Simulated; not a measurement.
# Zn2Te2N3H8, PBE: a self-consistent calculation at fixed positions

Program: an electronic-structure code (development build), plane waves with its own PAW datasets. The cell is a crystal's, with a point defect. It was generated, and needn't be a real material.

## Input

Lengths are in Å, energies in eV and positions fractional. Keys for the starting density, mixing and convergence are left out.

```yaml
crystal:
  lattice:
    - [4.362171, 0.00735, 0.095285]
    - [0.012021, 6.823536, 0.05203]
    - [-1.008146, 0.052385, 6.936697]
  atoms:
    - { symbol: Zn, position: [0.763302, 0.960335, 0.552466] }
    - { symbol: Zn, position: [0.235721, 0.456651, 0.451244] }
    - { symbol: Te, position: [0.780672, 0.330187, 0.628039] }
    - { symbol: Te, position: [0.219744, 0.826864, 0.373672] }
    - { symbol: "N", position: [0.830234, 0.836483, 0.81751] }
    - { symbol: "N", position: [0.174894, 0.339449, 0.179827] }
    - { symbol: H, position: [0.814724, 0.683336, 0.807864] }
    - { symbol: H, position: [0.188231, 0.18433, 0.198861] }
    - { symbol: H, position: [0.057915, 0.864303, 0.878756] }
    - { symbol: H, position: [0.937645, 0.366913, 0.118815] }
    - { symbol: "N", position: [0.613964, 0.907193, 0.928511] }
    - { symbol: H, position: [0.597927, 0.041481, 0.918745] }
    - { symbol: H, position: [0.393766, 0.541242, 0.07969] }
    - { symbol: H, position: [0.748797, 0.885224, 0.059173] }
    - { symbol: H, position: [0.25385, 0.37616, 0.942921] }
kpoints:
  mp_grid: { grid: [4, 3, 3], shift: [0.0, 0.0, 0.5] }
magnetization:
  spin_polarized: false
scf:
  occupations: { method: fermi_dirac }
  lower_state_search: "off"
hamiltonian:
  pseudopotentials: { kind: paw }
  xc: pbe
basis:
  ecutwfc: 420
```

## Result

- Free energy: -21874.6649 eV per cell, -1458.3110 eV per atom (its zero depends on the PAW datasets)
- Energy extrapolated to zero smearing: -21874.6058 eV per cell
- Valence electrons: 79
- k-points at the start of the run: 19
- Spin: not polarised

Electrons near each atom are the smooth valence density's integral over a sphere (radii in Å: Zn 1.40, Te 1.40, N 1.02, H 0.66). The spheres may overlap, only waves up to 11 Å⁻¹ are summed, and the values aren't ionic charges.

| Atom | Electrons |
|---|---|
| Zn 1 | 11.40 |
| Zn 2 | 11.36 |
| Te 3 | 14.20 |
| Te 4 | 14.20 |
| N 5 | 5.58 |
| N 6 | 5.05 |
| H 7 | 0.90 |
| H 8 | 0.88 |
| H 9 | 0.90 |
| H 10 | 0.84 |
| N 11 | 5.67 |
| H 12 | 1.18 |
| H 13 | 0.45 |
| H 14 | 0.95 |
| H 15 | 0.43 |

Long-wave Fourier components of the smooth valence density, as its integral over the cell times exp(-iG·r), in electrons:

| h k l | d, Å | Re | Im |
|---|---|---|---|
| 0 0 1 | 6.957 | -27.8 | 2.33 |
| 0 1 0 | 6.823 | 3.55 | 2.49 |
| 0 1 1 | 4.909 | 8.51 | 5.77 |
| 0 1 -1 | 4.834 | -2.04 | -1.42 |
| 1 0 0 | 4.330 | 7.71 | 2.42 |
| 1 0 -1 | 3.896 | 24.5 | 3.45 |
| 1 1 0 | 3.665 | 3.22 | 12.6 |
| 1 -1 0 | 3.647 | -8.19 | 15.8 |
| 1 0 1 | 3.490 | -33.8 | 1.04 |
| 0 0 2 | 3.478 | 12.3 | 2.48 |
| 0 2 0 | 3.411 | 2.36 | 37.4 |
| 1 -1 -1 | 3.389 | 10.3 | -3.98 |
| 1 1 -1 | 3.378 | -12.8 | -5.80 |
| 1 1 1 | 3.122 | -15.0 | -7.36 |

This state isn't known to be the ground state.
